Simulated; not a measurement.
# Ir3Ti, a composed functional: a self-consistent calculation at fixed positions

Program: an electronic-structure code (development build), plane waves with its own PAW datasets. The cell is strained, with displaced atoms. It was generated, and needn't be a real material.

## Input

Lengths are in Å, energies in eV and positions fractional. Keys for the starting density, mixing and convergence are left out.

```yaml
crystal:
  lattice:
    - [3.862771, 0.042575, 0.049713]
    - [0.042575, 3.8763, 0.021684]
    - [0.049713, 0.021684, 3.808574]
  atoms:
    - { symbol: Ir, position: [0.992517, 0.545721, 0.524871], spin: 1.0 }
    - { symbol: Ir, position: [0.45866, 0.959004, 0.475139], spin: 1.0 }
    - { symbol: Ir, position: [0.477049, 0.527317, 0.978596], spin: 1.0 }
    - { symbol: Ti, position: [0.016763, 0.964342, 0.965908], spin: 1.0 }
kpoints:
  mp_grid: { grid: [3, 3, 3], shift: [0, 0, 0] }
magnetization:
  spin_polarized: true
scf:
  occupations: { method: fermi_dirac }
hamiltonian:
  pseudopotentials: { kind: paw }
  xc:
    exchange: hjs_pbesol
    correlation: pbesol
    exx: { coeff: 0.158, omega: 0.159 }
basis:
  ecutwfc: 420
```

## Result

The hybrid ran on the mesh above. Its free energy and density were then corrected to a 5×5×5 mesh, by adding the change that a PBEsol run showed between the two meshes.

- Free energy: -37946.7710 eV per cell, -9486.6928 eV per atom (its zero depends on the PAW datasets)
- Valence electrons: 63
- k-points at the start of the run: 14
- Spin: collinear, with every site's spin moment under 0.01 μB

Electrons near each atom are the smooth valence density's integral over a sphere (radii in Å: Ir 1.40, Ti 1.40). The spheres may overlap, only waves up to 11 Å⁻¹ are summed, and the values aren't ionic charges.

| Atom | Electrons |
|---|---|
| Ir 1 | 16.43 |
| Ir 2 | 16.41 |
| Ir 3 | 16.37 |
| Ti 4 | 11.58 |

Long-wave Fourier components of the smooth valence density, as the integral over the cell of the density times exp(-iG·r), in electrons:

| h k l | d, Å | Re | Im |
|---|---|---|---|
| 0 1 0 | 3.875 | -3.43 | 10.6 |
| 1 0 0 | 3.861 | -3.00 | -5.26 |
| 0 0 1 | 3.807 | -3.44 | 3.48 |
| 1 1 0 | 2.765 | -0.92 | -1.78 |
| 1 0 1 | 2.747 | -2.73 | 2.89 |
| 0 1 1 | 2.731 | -3.05 | -4.25 |
| 1 -1 0 | 2.706 | -2.56 | -2.40 |
| 0 1 -1 | 2.701 | -1.86 | 0.71 |
| 1 0 -1 | 2.677 | -2.42 | -3.07 |
| 1 1 1 | 2.266 | 24.0 | 4.20 |
| 1 -1 1 | 2.217 | 24.6 | 4.55 |
| 1 1 -1 | 2.210 | 24.9 | 0.21 |
| 1 -1 -1 | 2.195 | 23.4 | 0.55 |
| 0 2 0 | 1.938 | 18.1 | -0.05 |

This state isn't known to be the ground state.
